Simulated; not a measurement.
# Ho2O8V2, r2SCAN: a self-consistent calculation at fixed positions

Program: an electronic-structure code (development build), plane waves with its own PAW datasets. The cell is strained, with displaced atoms. It was generated, and needn't be a real material.

## Input

Lengths are in Å, energies in eV and positions fractional. Keys for the starting density, mixing and convergence are left out.

```yaml
crystal:
  lattice:
    - [-3.65729062, 3.55805722, 3.28226676]
    - [3.52077322, -3.59152571, 3.16586271]
    - [3.6728433, 3.60707839, -3.32007277]
  atoms:
    - { symbol: Ho, position: [0.99160123, 0.99545565, 0.97860274] }
    - { symbol: Ho, position: [0.7603291, 0.24772841, 0.50763626] }
    - { symbol: O, position: [0.51771522, 0.32959179, 0.16455859] }
    - { symbol: O, position: [0.10725585, 0.41954622, 0.3178192] }
    - { symbol: O, position: [0.16720444, 0.35851262, 0.8212918] }
    - { symbol: O, position: [0.10720322, 0.78637045, 0.69007033] }
    - { symbol: O, position: [0.21539821, 0.91274313, 0.31088854] }
    - { symbol: O, position: [0.64539071, 0.44842827, 0.79782109] }
    - { symbol: O, position: [0.58065851, 0.88890471, 0.69602405] }
    - { symbol: O, position: [0.65331647, 0.84576099, 0.17884736] }
    - { symbol: V, position: [0.49180906, 0.49627035, 0.9854707] }
    - { symbol: V, position: [0.23578872, 0.73134992, 0.48789543] }
kpoints:
  mp_grid: { grid: [4, 4, 4], shift: [0.0, 0.0, 0.0] }
magnetization:
  spin_polarized: false
scf:
  occupations: { method: fermi_dirac }
  lower_state_search: standard
hamiltonian:
  pseudopotentials: { kind: paw }
  xc: r2scan
basis:
  ecutwfc: 500
```

## Result

- Free energy: -33052.9706 eV per cell, -2754.4142 eV per atom (its zero depends on the PAW datasets)
- Energy extrapolated to zero smearing: -33052.6028 eV per cell
- Valence electrons: 116
- k-points at the start of the run: 36
- Spin: not polarised

Electrons near each atom are the smooth valence density's integral over a sphere (radii in Å: Ho 1.40, O 0.95, V 1.40). The spheres may overlap, only waves up to 11 Å⁻¹ are summed, and the values aren't ionic charges.

| Atom | Electrons |
|---|---|
| Ho 1 | 18.71 |
| Ho 2 | 18.70 |
| O 3 | 5.74 |
| O 4 | 5.98 |
| O 5 | 5.91 |
| O 6 | 5.78 |
| O 7 | 5.71 |
| O 8 | 5.74 |
| O 9 | 5.78 |
| O 10 | 5.78 |
| V 11 | 15.52 |
| V 12 | 15.76 |

Long-wave Fourier components of the smooth valence density, as the integral over the cell of the density times exp(-iG·r), in electrons:

| h k l | d, Å | Re | Im |
|---|---|---|---|
| 0 0 1 | 5.085 | 0.89 | 4.02 |
| 1 -1 0 | 5.065 | -0.37 | 2.28 |
| 1 0 -1 | 4.903 | 2.67 | -3.48 |
| 0 1 -1 | 4.816 | 3.79 | 2.98 |
| 1 0 0 | 4.767 | 4.19 | 2.07 |
| 0 1 0 | 4.700 | 2.77 | -3.49 |
| 1 -1 -1 | 3.594 | 53.4 | -2.86 |
| 1 -1 1 | 3.582 | 53.4 | 1.71 |
| 1 1 -1 | 3.222 | -1.40 | -1.97 |
| 1 0 -2 | 2.929 | -2.69 | -3.71 |
| 2 -1 -1 | 2.910 | 0.47 | -2.08 |
| 0 1 -2 | 2.907 | 0.04 | -2.01 |
| 2 -1 0 | 2.878 | -3.69 | 1.27 |
| 1 -2 1 | 2.856 | -0.11 | 0.96 |

This state isn't known to be the ground state. Spin polarisation was switched off, and a magnetic state may lie much lower.
